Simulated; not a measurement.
# HfO2, PBE: a self-consistent calculation at fixed positions

Program: an electronic-structure code (development build), plane waves with its own PAW datasets. The cell is a known structure type with other elements put in, then strained and with its atoms displaced. It was generated, and needn't be a real material.

## Input

Lengths are in Å, energies in eV and positions fractional. Keys for the starting density, mixing and convergence are left out.

```yaml
crystal:
  lattice:
    - [-0.033258, 2.530381, 2.492088]
    - [2.52741, -0.016701, 2.475531]
    - [2.534363, 2.520778, -0.023655]
  atoms:
    - { symbol: Hf, position: [0.982328, 0.04019, 0.023563] }
    - { symbol: O, position: [0.21684, 0.27482, 0.265632] }
    - { symbol: O, position: [0.743978, 0.744094, 0.740272] }
kpoints:
  mp_grid: { grid: [6, 6, 6], shift: [0.0, 0.5, 0.0] }
magnetization:
  spin_polarized: false
scf:
  occupations: { method: fermi_dirac, width: 0.065 }
  lower_state_search: "off"
hamiltonian:
  pseudopotentials: { kind: paw }
  xc: pbe
basis:
  ecutwfc: 420
```

## Result

- Free energy: -16861.1996 eV per cell, -5620.3999 eV per atom (its zero depends on the PAW datasets)
- Energy extrapolated to zero smearing: -16861.1996 eV per cell
- Valence electrons: 38
- k-points at the start of the run: 108
- Spin: not polarised

Electrons near each atom are the smooth valence density's integral over a sphere (radii in Å: Hf 1.40, O 0.95). The spheres may overlap, only waves up to 11 Å⁻¹ are summed, and the values aren't ionic charges.

| Atom | Electrons |
|---|---|
| Hf 1 | 24.28 |
| O 2 | 5.84 |
| O 3 | 5.84 |

Long-wave Fourier components of the smooth valence density, as its integral over the cell times exp(-iG·r), in electrons:

| h k l | d, Å | Re | Im |
|---|---|---|---|
| 1 0 0 | 2.939 | 17.8 | 1.99 |
| 0 0 1 | 2.924 | 16.2 | -2.50 |
| 0 1 0 | 2.913 | 15.6 | -4.19 |
| 1 1 1 | 2.888 | 17.0 | -4.78 |
| 0 1 1 | 2.547 | 6.24 | -5.42 |
| 1 0 1 | 2.534 | 7.32 | -1.42 |
| 1 1 0 | 2.495 | 7.08 | -2.66 |
| 1 -1 0 | 1.806 | 15.1 | 4.73 |
| 1 0 -1 | 1.797 | 15.4 | 3.44 |
| 1 1 2 | 1.787 | 14.6 | -4.31 |
| 0 1 -1 | 1.781 | 15.5 | -1.30 |
| 2 1 1 | 1.775 | 15.3 | -0.99 |
| 1 2 1 | 1.768 | 13.9 | -5.41 |
| 1 -1 -1 | 1.543 | 6.20 | 3.85 |

This state isn't known to be the ground state.
